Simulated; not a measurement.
# Cu5Pr, r2SCAN +U: a self-consistent calculation at fixed positions

Program: an electronic-structure code (development build), plane waves with its own PAW datasets. The cell is a known structure type with other elements put in, at an estimated volume. It was generated, and needn't be a real material.

## Input

Lengths are in Å, energies in eV and positions fractional. Keys for the starting density, mixing and convergence are left out.

```yaml
crystal:
  lattice:
    - [2.50033539, 4.33070692, 0.0]
    - [-2.50033539, 4.33070692, 0.0]
    - [0.0, 0.0, 4.13077039]
  atoms:
    - { symbol: Cu, position: [0.3333, 0.3334, 0.0] }
    - { symbol: Cu, position: [0.6666, 0.6667, 0.0] }
    - { symbol: Cu, position: [0.5, 0.5, 0.5] }
    - { symbol: Cu, position: [0.5, 0.0, 0.5] }
    - { symbol: Cu, position: [0.0, 0.5, 0.5] }
    - { symbol: Pr, position: [0.0, 0.0, 0.0] }
kpoints:
  mp_grid: { grid: [4, 4, 4], shift: [0.0, 0.0, 0.5] }
magnetization:
  spin_polarized: false
scf:
  occupations: { method: fermi_dirac }
hamiltonian:
  pseudopotentials: { kind: paw }
  xc: r2scan
  hubbard:
    projectors: atomic
    sites:
      - { species: Cu, l: d, u: 4.25, j: 0.63 }
      - { species: Pr, l: f, u: 5.45, j: 0.42 }
basis:
  ecutwfc: 500
```

## Result

- Free energy: -40101.5734 eV per cell, -6683.5956 eV per atom (its zero depends on the PAW datasets)
- Energy extrapolated to zero smearing: -40101.4989 eV per cell
- Valence electrons: 108
- k-points at the start of the run: 32 (the crystal's symmetry wasn't imposed)
- Spin: not polarised

Electrons near each atom are the smooth valence density's integral over a sphere (radii in Å: Cu 1.40, Pr 1.40). The spheres may overlap, only waves up to 11 Å⁻¹ are summed, and the values aren't ionic charges.

| Atom | Electrons |
|---|---|
| Cu 1 | 18.84 |
| Cu 2 | 18.84 |
| Cu 3 | 18.87 |
| Cu 4 | 18.87 |
| Cu 5 | 18.86 |
| Pr 6 | 10.44 |

Eigenvalues of the Hubbard occupation matrices (for one spin):

- Cu 1 3d: 0.98 0.98 0.99 0.99 0.99
- Cu 2 3d: 0.98 0.98 0.99 0.99 0.99
- Cu 3 3d: 0.98 0.99 0.99 0.99 0.99
- Cu 4 3d: 0.98 0.99 0.99 0.99 0.99
- Cu 5 3d: 0.98 0.99 0.99 0.99 0.99
- Pr 6 4f: 0.01 0.01 0.01 0.01 0.01 0.01 0.99

Long-wave Fourier components of the smooth valence density, as its integral over the cell times exp(-iG·r), in electrons:

| h k l | d, Å | Re | Im |
|---|---|---|---|
| 0 1 0 | 4.331 | -25.0 | 0.01 |
| 1 0 0 | 4.331 | -25.0 | -0.01 |
| 1 1 0 | 4.331 | -25.0 | 0.00 |
| 0 0 1 | 4.131 | -8.37 | 0.00 |
| 0 1 1 | 2.989 | 5.52 | 0.00 |
| 0 1 -1 | 2.989 | 5.52 | 0.00 |
| 1 0 1 | 2.989 | 5.51 | 0.00 |
| 1 0 -1 | 2.989 | 5.51 | 0.00 |
| 1 1 1 | 2.989 | 5.52 | 0.00 |
| 1 1 -1 | 2.989 | 5.52 | 0.00 |
| 1 -1 0 | 2.500 | 17.3 | 0.02 |
| 1 2 0 | 2.500 | 17.3 | -0.01 |
| 2 1 0 | 2.500 | 17.3 | 0.01 |
| 0 2 0 | 2.165 | 27.1 | 0.01 |

This state isn't known to be the ground state.
